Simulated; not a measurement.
# Fe2O2Br2, B3LYP: a self-consistent calculation at fixed positions

Program: an electronic-structure code (development build), plane waves with its own PAW datasets. The cell is a known structure type with other elements put in, then strained and with its atoms displaced. It was generated, and needn't be a real material.

## Input

Lengths are in Å, energies in eV and positions fractional. Keys for the starting density, mixing and convergence are left out.

```yaml
crystal:
  lattice:
    - [3.888869, -0.003715, -0.001572]
    - [-0.003269, 3.427459, -0.012175]
    - [-0.003206, -0.028223, 7.899957]
  atoms:
    - { symbol: Fe, position: [0.000294, 0.486327, 0.091166], spin: 4.0 }
    - { symbol: Fe, position: [0.485772, 0.026023, 0.906268], spin: 4.0 }
    - { symbol: O, position: [0.9957, 0.994603, 0.913663] }
    - { symbol: O, position: [0.494795, 0.483114, 0.079701] }
    - { symbol: Br, position: [0.011766, 0.997165, 0.310627] }
    - { symbol: Br, position: [0.486346, 0.512549, 0.710018] }
kpoints:
  mp_grid: { grid: [5, 5, 3], shift: [0, 0, 0] }
magnetization:
  spin_polarized: true
scf:
  occupations: { method: fermi_dirac }
hamiltonian:
  pseudopotentials: { kind: paw }
  xc: b3lyp
basis:
  ecutwfc: 420
```

## Result

- Free energy: -15699.7477 eV per cell, -2616.6246 eV per atom (its zero depends on the PAW datasets)
- Energy extrapolated to zero smearing: -15699.7477 eV per cell
- Valence electrons: 58
- k-points at the start of the run: 38
- Spin: collinear
- Total spin moment of the cell: about 10.0 μB

Electrons near each atom are the smooth valence density's integral over a sphere (radii in Å: Fe 1.40, O 0.95, Br 1.40). The spheres may overlap, only waves up to 11 Å⁻¹ are summed, and the values aren't ionic charges. The spin moments are the program's own, from other spheres that don't overlap.

| Atom | Electrons | Spin moment, μB |
|---|---|---|
| Fe 1 | 15.59 | 3.80 |
| Fe 2 | 15.85 | 3.77 |
| O 3 | 5.74 | 0.47 |
| O 4 | 5.75 | 0.46 |
| Br 5 | 6.18 | 0.25 |
| Br 6 | 6.30 | 0.23 |

Long-wave Fourier components of the smooth valence density, as its integral over the cell times exp(-iG·r), in electrons:

| h k l | d, Å | Re | Im |
|---|---|---|---|
| 0 0 1 | 7.900 | 31.1 | 0.65 |
| 0 0 2 | 3.950 | 8.36 | 1.29 |
| 1 0 0 | 3.889 | 0.03 | -1.84 |
| 1 0 -1 | 3.490 | -0.90 | 14.4 |
| 1 0 1 | 3.488 | 0.09 | -15.9 |
| 0 1 0 | 3.427 | -0.08 | -2.99 |
| 0 1 -1 | 3.152 | -0.65 | -13.9 |
| 0 1 1 | 3.136 | -0.64 | 8.35 |
| 1 0 -2 | 2.772 | -0.27 | 9.42 |
| 1 0 2 | 2.770 | 1.06 | -9.59 |
| 0 0 3 | 2.633 | -0.16 | -0.73 |
| 0 1 -2 | 2.598 | -0.61 | -29.5 |
| 0 1 2 | 2.580 | 0.00 | 26.6 |
| 1 -1 0 | 2.574 | -7.86 | -1.84 |

This state isn't known to be the ground state. A hybrid can settle in a wrong state on a partly filled d or f shell, so these values are doubtful.
